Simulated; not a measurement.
# CsRh, PBE0: a self-consistent calculation at fixed positions

Program: an electronic-structure code (development build), plane waves with its own PAW datasets. The cell is a known structure type with other elements put in, at an estimated volume. It was generated, and needn't be a real material.

## Input

Lengths are in Å, energies in eV and positions fractional. Keys for the starting density, mixing and convergence are left out.

```yaml
crystal:
  lattice:
    - [0.0, 3.345901, 3.345901]
    - [3.345901, 0.0, 3.345901]
    - [3.345901, 3.345901, 0.0]
  atoms:
    - { symbol: Cs, position: [0.0, 0.0, 0.0] }
    - { symbol: Rh, position: [0.5, 0.5, 0.5] }
kpoints:
  mp_grid: { grid: [3, 3, 3], shift: [0, 0, 0] }
magnetization:
  spin_polarized: false
scf:
  occupations: { method: methfessel_paxton, width: 0.0212 }
hamiltonian:
  pseudopotentials: { kind: paw }
  xc: pbe0
basis:
  ecutwfc: 420
```

## Result

The hybrid ran on the mesh above. Its free energy and density were then corrected to a 5×5×5 mesh, by adding the change that a PBE run showed between the two meshes.

- Free energy: -12075.8873 eV per cell, -6037.9436 eV per atom (its zero depends on the PAW datasets)
- Valence electrons: 26
- k-points at the start of the run: 4
- Spin: not polarised

Electrons near each atom are the smooth valence density's integral over a sphere (radii in Å: Cs 1.40, Rh 1.40). The spheres may overlap, only waves up to 11 Å⁻¹ are summed, and the values aren't ionic charges.

| Atom | Electrons |
|---|---|
| Cs 1 | 6.67 |
| Rh 2 | 16.13 |

Long-wave Fourier components of the smooth valence density, as its integral over the cell times exp(-iG·r), in electrons:

| h k l | d, Å | Re | Im |
|---|---|---|---|
| 0 0 1 | 3.864 | -8.49 | 0.00 |
| 0 1 0 | 3.864 | -8.49 | 0.00 |
| 1 0 0 | 3.864 | -8.49 | 0.00 |
| 1 1 1 | 3.864 | -8.49 | 0.00 |
| 0 1 1 | 3.346 | 15.5 | 0.00 |
| 1 0 1 | 3.346 | 15.5 | 0.00 |
| 1 1 0 | 3.346 | 15.5 | 0.00 |
| 0 1 -1 | 2.366 | 10.1 | 0.00 |
| 1 0 -1 | 2.366 | 10.1 | 0.00 |
| 1 1 2 | 2.366 | 10.1 | 0.00 |
| 1 2 1 | 2.366 | 10.1 | 0.00 |
| 1 -1 0 | 2.366 | 10.1 | 0.00 |
| 2 1 1 | 2.366 | 10.1 | 0.00 |
| 0 1 2 | 2.018 | -6.29 | 0.00 |

This state isn't known to be the ground state.
